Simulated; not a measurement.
# Li4Zn2Sb2Se8, r2SCAN: a self-consistent calculation at fixed positions

Program: an electronic-structure code (development build), plane waves with its own PAW datasets. The cell is a known structure type with other elements put in, then strained and with its atoms displaced. It was generated, and needn't be a real material.

## Input

Lengths are in Å, energies in eV and positions fractional. Keys for the starting density, mixing and convergence are left out.

```yaml
crystal:
  lattice:
    - [6.535623, -0.000452, 0.006106]
    - [-0.000474, 6.843918, 0.007347]
    - [-0.001355, 0.00883, 8.221156]
  atoms:
    - { symbol: Li, position: [0.07724, 0.881858, 0.86488] }
    - { symbol: Li, position: [0.552359, 0.165433, 0.362151] }
    - { symbol: Li, position: [0.55447, 0.693029, 0.127068] }
    - { symbol: Li, position: [0.051877, 0.322135, 0.610212] }
    - { symbol: Zn, position: [0.575554, 0.66674, 0.67211] }
    - { symbol: Zn, position: [0.002716, 0.340347, 0.120171] }
    - { symbol: Sb, position: [0.014667, 0.82852, 0.366773] }
    - { symbol: Sb, position: [0.515983, 0.153254, 0.890985] }
    - { symbol: Se, position: [0.647257, 0.362074, 0.647895] }
    - { symbol: Se, position: [0.180307, 0.673248, 0.197609] }
    - { symbol: Se, position: [0.662643, 0.834037, 0.857338] }
    - { symbol: Se, position: [0.127968, 0.159153, 0.365207] }
    - { symbol: Se, position: [0.64952, 0.866528, 0.434956] }
    - { symbol: Se, position: [0.176749, 0.169815, 0.880825] }
    - { symbol: Se, position: [0.143785, 0.65672, 0.660872] }
    - { symbol: Se, position: [0.679267, 0.337366, 0.147345] }
kpoints:
  mp_grid: { grid: [3, 3, 3], shift: [0.0, 0.5, 0.5] }
magnetization:
  spin_polarized: false
scf:
  occupations: { method: fermi_dirac }
  lower_state_search: "off"
hamiltonian:
  pseudopotentials: { kind: paw }
  xc: r2scan
basis:
  ecutwfc: 500
```

## Result

- Free energy: -64299.4390 eV per cell, -4018.7149 eV per atom (its zero depends on the PAW datasets)
- Energy extrapolated to zero smearing: -64299.3572 eV per cell
- Valence electrons: 194
- k-points at the start of the run: 14
- Spin: not polarised

Electrons near each atom are the smooth valence density's integral over a sphere (radii in Å: Li 1.40, Zn 1.40, Sb 1.40, Se 1.40). The spheres may overlap, only waves up to 11 Å⁻¹ are summed, and the values aren't ionic charges.

| Atom | Electrons |
|---|---|
| Li 1 | 3.21 |
| Li 2 | 3.06 |
| Li 3 | 2.69 |
| Li 4 | 2.89 |
| Zn 5 | 12.07 |
| Zn 6 | 11.47 |
| Sb 7 | 13.60 |
| Sb 8 | 13.41 |
| Se 9 | 15.27 |
| Se 10 | 15.57 |
| Se 11 | 15.57 |
| Se 12 | 15.25 |
| Se 13 | 15.20 |
| Se 14 | 15.47 |
| Se 15 | 15.05 |
| Se 16 | 15.34 |

Long-wave Fourier components of the smooth valence density, as its integral over the cell times exp(-iG·r), in electrons:

| h k l | d, Å | Re | Im |
|---|---|---|---|
| 0 0 1 | 8.221 | -2.42 | 3.92 |
| 0 1 0 | 6.844 | 3.55 | 0.49 |
| 1 0 0 | 6.536 | 1.57 | 5.49 |
| 0 1 1 | 5.265 | -5.26 | -27.5 |
| 0 1 -1 | 5.254 | 3.98 | -24.5 |
| 1 0 1 | 5.118 | -14.6 | -34.2 |
| 1 0 -1 | 5.114 | 2.69 | 27.3 |
| 1 -1 0 | 4.727 | -1.09 | -3.00 |
| 1 1 0 | 4.726 | -2.39 | -1.60 |
| 0 0 2 | 4.111 | -21.8 | 7.15 |
| 1 1 1 | 4.101 | -7.05 | -20.3 |
| 1 -1 -1 | 4.099 | -10.8 | -13.3 |
| 1 -1 1 | 4.096 | -10.1 | 9.31 |
| 1 1 -1 | 4.094 | -10.3 | 8.61 |

This state isn't known to be the ground state.
